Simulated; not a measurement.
# O2, LDA: a self-consistent calculation at fixed positions

Program: an electronic-structure code (development build), plane waves with its own PAW datasets. The system is an isolated atom, molecule or cluster in a periodic box.

## Input

Lengths are in Å, energies in eV and positions fractional. Keys for the starting density, mixing and convergence are left out.

```yaml
crystal:
  lattice:
    - [11.551726, 0.0, 0.0]
    - [0.0, 10.107638, 0.0]
    - [0.0, 0.0, 10.175723]
  atoms:
    - { symbol: O, position: [0.440494, 0.066563, 0.311552] }
    - { symbol: O, position: [0.510039, 0.146615, 0.422481] }
kpoints:
  mp_grid: { grid: [1, 1, 1], shift: [0.0, 0.0, 0.0] }
magnetization:
  spin_polarized: false
scf:
  occupations: { method: gaussian, width: 0.1471 }
  lower_state_search: "off"
hamiltonian:
  pseudopotentials: { kind: paw }
  xc: lda
basis:
  ecutwfc: 420
```

## Result

- Free energy: -1101.0915 eV per cell, -550.5457 eV per atom (its zero depends on the PAW datasets)
- Energy extrapolated to zero smearing: -1101.0085 eV per cell
- Valence electrons: 12
- k-points at the start of the run: 1
- Spin: not polarised

Electrons near each atom are the smooth valence density's integral over a sphere (radii in Å: O 0.95). The spheres may overlap, only waves up to 11 Å⁻¹ are summed, and the values aren't ionic charges.

| Atom | Electrons |
|---|---|
| O 1 | 5.15 |
| O 2 | 5.15 |

Long-wave Fourier components of the smooth valence density, as its integral over the cell times exp(-iG·r), in electrons:

| h k l | d, Å | Re | Im |
|---|---|---|---|
| 1 0 0 | 11.552 | -11.3 | -1.77 |
| 0 0 1 | 10.176 | -7.32 | -8.09 |
| 0 1 0 | 10.108 | 8.80 | -6.97 |
| 1 0 1 | 7.636 | 5.23 | 7.99 |
| 1 0 -1 | 7.636 | 8.70 | -7.04 |
| 1 1 0 | 7.607 | -8.78 | 4.96 |
| 1 -1 0 | 7.607 | -7.65 | -8.28 |
| 0 1 1 | 7.171 | -9.15 | -1.53 |
| 0 1 -1 | 7.171 | -0.73 | 11.1 |
| 1 1 1 | 6.093 | 7.12 | 2.37 |
| 1 1 -1 | 6.093 | 2.37 | -10.6 |
| 1 -1 1 | 6.093 | -0.93 | 10.3 |
| 1 -1 -1 | 6.093 | 10.1 | -0.11 |
| 2 0 0 | 5.776 | 9.32 | 3.00 |

This state isn't known to be the ground state.
